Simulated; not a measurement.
# Ca2Ni2Ga4, a composed functional: a self-consistent calculation at fixed positions

Program: an electronic-structure code (development build), plane waves with its own PAW datasets. The cell is strained, with displaced atoms. It was generated, and needn't be a real material.

## Input

Lengths are in Å, energies in eV and positions fractional. Keys for the starting density, mixing and convergence are left out.

```yaml
crystal:
  lattice:
    - [4.039706, -0.037754, 0.027048]
    - [2.068067, -5.315013, 0.046564]
    - [-0.046387, 0.044372, -6.775113]
  atoms:
    - { symbol: Ca, position: [0.405931, 0.12823, 0.310782] }
    - { symbol: Ca, position: [0.603025, 0.879377, 0.756077] }
    - { symbol: Ni, position: [0.266935, 0.467663, 0.726008] }
    - { symbol: Ni, position: [0.767075, 0.480475, 0.269543] }
    - { symbol: Ga, position: [0.161104, 0.687209, 0.445125] }
    - { symbol: Ga, position: [0.916803, 0.270826, 0.971305] }
    - { symbol: Ga, position: [0.862971, 0.270678, 0.573606] }
    - { symbol: Ga, position: [0.148107, 0.686868, 0.024041] }
kpoints:
  mp_grid: { grid: [5, 4, 3], shift: [0.0, 0.5, 0.0] }
magnetization:
  spin_polarized: false
scf:
  occupations: { method: fermi_dirac }
  lower_state_search: "off"
hamiltonian:
  pseudopotentials: { kind: paw }
  xc:
    exchange: { pbe: { weight: 1.0, kappa: 1.151, mu: 0.109 } }
    correlation: pbe
basis:
  ecutwfc: 420
```

## Result

- Free energy: -30089.8016 eV per cell, -3761.2252 eV per atom (its zero depends on the PAW datasets)
- Energy extrapolated to zero smearing: -30089.7321 eV per cell
- Valence electrons: 108
- k-points at the start of the run: 30
- Spin: not polarised

Electrons near each atom are the smooth valence density's integral over a sphere (radii in Å: Ca 1.40, Ni 1.38, Ga 1.40). The spheres may overlap, only waves up to 11 Å⁻¹ are summed, and the values aren't ionic charges.

| Atom | Electrons |
|---|---|
| Ca 1 | 8.62 |
| Ca 2 | 8.58 |
| Ni 3 | 17.83 |
| Ni 4 | 17.72 |
| Ga 5 | 12.13 |
| Ga 6 | 12.02 |
| Ga 7 | 12.24 |
| Ga 8 | 11.99 |

Long-wave Fourier components of the smooth valence density, as its integral over the cell times exp(-iG·r), in electrons:

| h k l | d, Å | Re | Im |
|---|---|---|---|
| 0 0 1 | 6.774 | -5.92 | 2.19 |
| 0 1 0 | 5.295 | -32.7 | -7.17 |
| 0 1 -1 | 4.198 | -0.63 | 0.40 |
| 0 1 1 | 4.147 | 5.00 | 4.31 |
| 1 1 0 | 3.797 | 7.43 | 0.70 |
| 1 0 0 | 3.751 | 16.1 | -3.69 |
| 0 0 2 | 3.387 | -6.86 | 2.95 |
| 1 1 -1 | 3.337 | 17.4 | -1.23 |
| 1 0 -1 | 3.293 | -8.17 | 1.54 |
| 1 1 1 | 3.288 | -18.1 | -3.62 |
| 1 0 1 | 3.271 | 18.5 | -1.42 |
| 0 1 -2 | 2.870 | 15.6 | 0.93 |
| 0 1 2 | 2.837 | 6.26 | 6.71 |
| 1 2 0 | 2.682 | -35.7 | -3.06 |

This state isn't known to be the ground state.
